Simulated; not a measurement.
# SrNbO3, r2SCAN with spin-orbit coupling: a self-consistent calculation at fixed positions

Program: an electronic-structure code (development build), plane waves with its own PAW datasets. The cell is a known structure type with other elements put in, at an estimated volume. It was generated, and needn't be a real material.

## Input

Lengths are in Å, energies in eV and positions fractional. Keys for the starting density, mixing and convergence are left out.

```yaml
crystal:
  lattice:
    - [3.916631, 0.0, 0.0]
    - [0.0, 3.916631, 0.0]
    - [0.0, 0.0, 3.916631]
  atoms:
    - { symbol: Sr, position: [0.5, 0.5, 0.5] }
    - { symbol: Nb, position: [0.0, 0.0, 0.0], spin: 1, spin_axis: [-0.60721, 0.47136, -0.63963] }
    - { symbol: O, position: [0.5, 0.0, 0.0] }
    - { symbol: O, position: [0.0, 0.5, 0.0] }
    - { symbol: O, position: [0.0, 0.0, 0.5] }
kpoints:
  mp_grid: { grid: [5, 5, 5], shift: [0.5, 0.5, 0.5] }
magnetization:
  noncollinear: true
  spin_orbit: true
scf:
  occupations: { method: cold, width: 0.0409 }
hamiltonian:
  pseudopotentials: { kind: paw_fr }
  xc: r2scan
basis:
  ecutwfc: 500
```

## Result

- Free energy: -9822.0785 eV per cell, -1964.4157 eV per atom (its zero depends on the PAW datasets)
- Energy extrapolated to zero smearing: -9822.0780 eV per cell
- Valence electrons: 41
- k-points at the start of the run: 63
- Spin: spinor wavefunctions, with every site's spin moment under 0.01 μB

Electrons near each atom are the smooth valence density's integral over a sphere (radii in Å: Sr 1.40, Nb 1.40, O 0.95). The spheres may overlap, only waves up to 11 Å⁻¹ are summed, and the values aren't ionic charges.

| Atom | Electrons |
|---|---|
| Sr 1 | 8.06 |
| Nb 2 | 12.51 |
| O 3 | 5.87 |
| O 4 | 5.87 |
| O 5 | 5.87 |

Long-wave Fourier components of the smooth valence density, as its integral over the cell times exp(-iG·r), in electrons:

| h k l | d, Å | Re | Im |
|---|---|---|---|
| 0 0 1 | 3.917 | 7.65 | 0.00 |
| 0 1 0 | 3.917 | 7.65 | 0.00 |
| 1 0 0 | 3.917 | 7.65 | 0.00 |
| 0 1 1 | 2.769 | 6.03 | 0.00 |
| 0 1 -1 | 2.769 | 6.03 | 0.00 |
| 1 0 1 | 2.769 | 6.03 | 0.00 |
| 1 0 -1 | 2.769 | 6.03 | 0.00 |
| 1 1 0 | 2.769 | 6.03 | 0.00 |
| 1 -1 0 | 2.769 | 6.03 | 0.00 |
| 1 1 1 | 2.261 | -9.12 | 0.00 |
| 1 1 -1 | 2.261 | -9.12 | 0.00 |
| 1 -1 1 | 2.261 | -9.12 | 0.00 |
| 1 -1 -1 | 2.261 | -9.12 | 0.00 |
| 0 0 2 | 1.958 | 14.7 | 0.00 |

This state isn't known to be the ground state.
